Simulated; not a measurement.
# Nb4Cd4Pr4, PBE: a self-consistent calculation at fixed positions

Program: an electronic-structure code (development build), plane waves with its own PAW datasets. The cell is a known structure type with other elements put in, then strained and with its atoms displaced. It was generated, and needn't be a real material.

## Input

Lengths are in Å, energies in eV and positions fractional. Keys for the starting density, mixing and convergence are left out.

```yaml
crystal:
  lattice:
    - [7.780374, 0.011294, 0.127612]
    - [0.00651, 4.500456, -0.004406]
    - [0.153758, -0.009209, 9.316239]
  atoms:
    - { symbol: Nb, position: [0.237408, 0.238599, 0.375733] }
    - { symbol: Nb, position: [0.232177, 0.738564, 0.889935] }
    - { symbol: Nb, position: [0.754534, 0.297355, 0.12952] }
    - { symbol: Nb, position: [0.753991, 0.792971, 0.624526] }
    - { symbol: Cd, position: [0.140535, 0.250895, 0.060541] }
    - { symbol: Cd, position: [0.358836, 0.738852, 0.560619] }
    - { symbol: Cd, position: [0.641528, 0.240837, 0.464868] }
    - { symbol: Cd, position: [0.870865, 0.747078, 0.945325] }
    - { symbol: Pr, position: [0.038751, 0.246951, 0.674645] }
    - { symbol: Pr, position: [0.47125, 0.743614, 0.185792] }
    - { symbol: Pr, position: [0.533524, 0.262782, 0.817613] }
    - { symbol: Pr, position: [0.961164, 0.789717, 0.330323] }
kpoints:
  mp_grid: { grid: [3, 4, 2], shift: [0.5, 0.5, 0.5] }
magnetization:
  spin_polarized: false
scf:
  occupations: { method: fermi_dirac }
  lower_state_search: "off"
hamiltonian:
  pseudopotentials: { kind: paw }
  xc: pbe
basis:
  ecutwfc: 420
```

## Result

- Free energy: -78957.5344 eV per cell, -6579.7945 eV per atom (its zero depends on the PAW datasets)
- Energy extrapolated to zero smearing: -78956.6418 eV per cell
- Valence electrons: 184
- k-points at the start of the run: 12
- Spin: not polarised

Electrons near each atom are the smooth valence density's integral over a sphere (radii in Å: Nb 1.40, Cd 1.40, Pr 1.40). The spheres may overlap, only waves up to 11 Å⁻¹ are summed, and the values aren't ionic charges.

| Atom | Electrons |
|---|---|
| Nb 1 | 11.18 |
| Nb 2 | 11.17 |
| Nb 3 | 11.16 |
| Nb 4 | 11.24 |
| Cd 5 | 18.85 |
| Cd 6 | 18.77 |
| Cd 7 | 18.83 |
| Cd 8 | 18.83 |
| Pr 9 | 10.42 |
| Pr 10 | 10.40 |
| Pr 11 | 10.38 |
| Pr 12 | 10.44 |

Long-wave Fourier components of the smooth valence density, as its integral over the cell times exp(-iG·r), in electrons:

| h k l | d, Å | Re | Im |
|---|---|---|---|
| 0 0 1 | 9.312 | -1.80 | 1.26 |
| 1 0 0 | 7.777 | 3.78 | -0.42 |
| 1 0 1 | 6.068 | 25.5 | -3.48 |
| 1 0 -1 | 5.875 | 27.6 | -0.70 |
| 0 0 2 | 4.656 | 31.9 | -4.93 |
| 0 1 0 | 4.500 | 0.42 | -0.16 |
| 0 1 -1 | 4.055 | 10.5 | 1.73 |
| 1 0 2 | 4.054 | 1.91 | 4.01 |
| 0 1 1 | 4.049 | -22.7 | 2.15 |
| 1 0 -2 | 3.938 | 1.41 | -3.81 |
| 1 1 0 | 3.900 | 2.76 | 2.31 |
| 1 -1 0 | 3.890 | 2.74 | 0.76 |
| 2 0 0 | 3.889 | -16.9 | -2.52 |
| 2 0 1 | 3.631 | -6.66 | 1.40 |

This state isn't known to be the ground state.
